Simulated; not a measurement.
# Zr2V4, r2SCAN: a self-consistent calculation at fixed positions

Program: an electronic-structure code (development build), plane waves with its own PAW datasets. The cell is a known structure type with other elements put in, at an estimated volume. It was generated, and needn't be a real material.

## Input

Lengths are in Å, energies in eV and positions fractional. Keys for the starting density, mixing and convergence are left out.

```yaml
crystal:
  lattice:
    - [0.0, 3.613125, 3.613125]
    - [3.613125, 0.0, 3.613125]
    - [3.613125, 3.613125, 0.0]
  atoms:
    - { symbol: Zr, position: [0.0, 0.0, 0.0] }
    - { symbol: Zr, position: [0.25, 0.25, 0.25] }
    - { symbol: V, position: [0.625, 0.625, 0.625] }
    - { symbol: V, position: [0.125, 0.625, 0.625] }
    - { symbol: V, position: [0.625, 0.625, 0.125] }
    - { symbol: V, position: [0.625, 0.125, 0.625] }
kpoints:
  mp_grid: { grid: [4, 4, 4], shift: [0.0, 0.0, 0.0] }
magnetization:
  spin_polarized: false
scf:
  occupations: { method: fermi_dirac }
  lower_state_search: "off"
hamiltonian:
  pseudopotentials: { kind: paw }
  xc: r2scan
basis:
  ecutwfc: 500
```

## Result

- Free energy: -20057.9096 eV per cell, -3342.9849 eV per atom (its zero depends on the PAW datasets)
- Energy extrapolated to zero smearing: -20057.7394 eV per cell
- Valence electrons: 76
- k-points at the start of the run: 8
- Spin: not polarised

Electrons near each atom are the smooth valence density's integral over a sphere (radii in Å: Zr 1.40, V 1.40). The spheres may overlap, only waves up to 11 Å⁻¹ are summed, and the values aren't ionic charges.

| Atom | Electrons |
|---|---|
| Zr 1 | 10.19 |
| Zr 2 | 10.19 |
| V 3 | 12.56 |
| V 4 | 12.56 |
| V 5 | 12.56 |
| V 6 | 12.56 |

Long-wave Fourier components of the smooth valence density, as its integral over the cell times exp(-iG·r), in electrons:

| h k l | d, Å | Re | Im |
|---|---|---|---|
| 0 1 0 | 4.172 | -6.27 | 6.27 |
| 1 0 0 | 4.172 | -6.27 | 6.27 |
| 1 1 1 | 4.172 | -6.27 | -6.27 |
| 0 0 1 | 4.172 | -6.27 | 6.27 |
| 1 1 2 | 2.555 | 9.61 | 0.00 |
| 1 -1 0 | 2.555 | 9.61 | 0.00 |
| 0 1 -1 | 2.555 | 9.61 | 0.00 |
| 1 0 -1 | 2.555 | 9.61 | 0.00 |
| 1 2 1 | 2.555 | 9.61 | 0.00 |
| 2 1 1 | 2.555 | 9.61 | 0.00 |
| 0 1 2 | 2.179 | 12.5 | 12.5 |
| 0 2 1 | 2.179 | 12.5 | 12.5 |
| 1 0 2 | 2.179 | 12.5 | 12.5 |
| 1 2 2 | 2.179 | 12.5 | -12.5 |

This state isn't known to be the ground state.
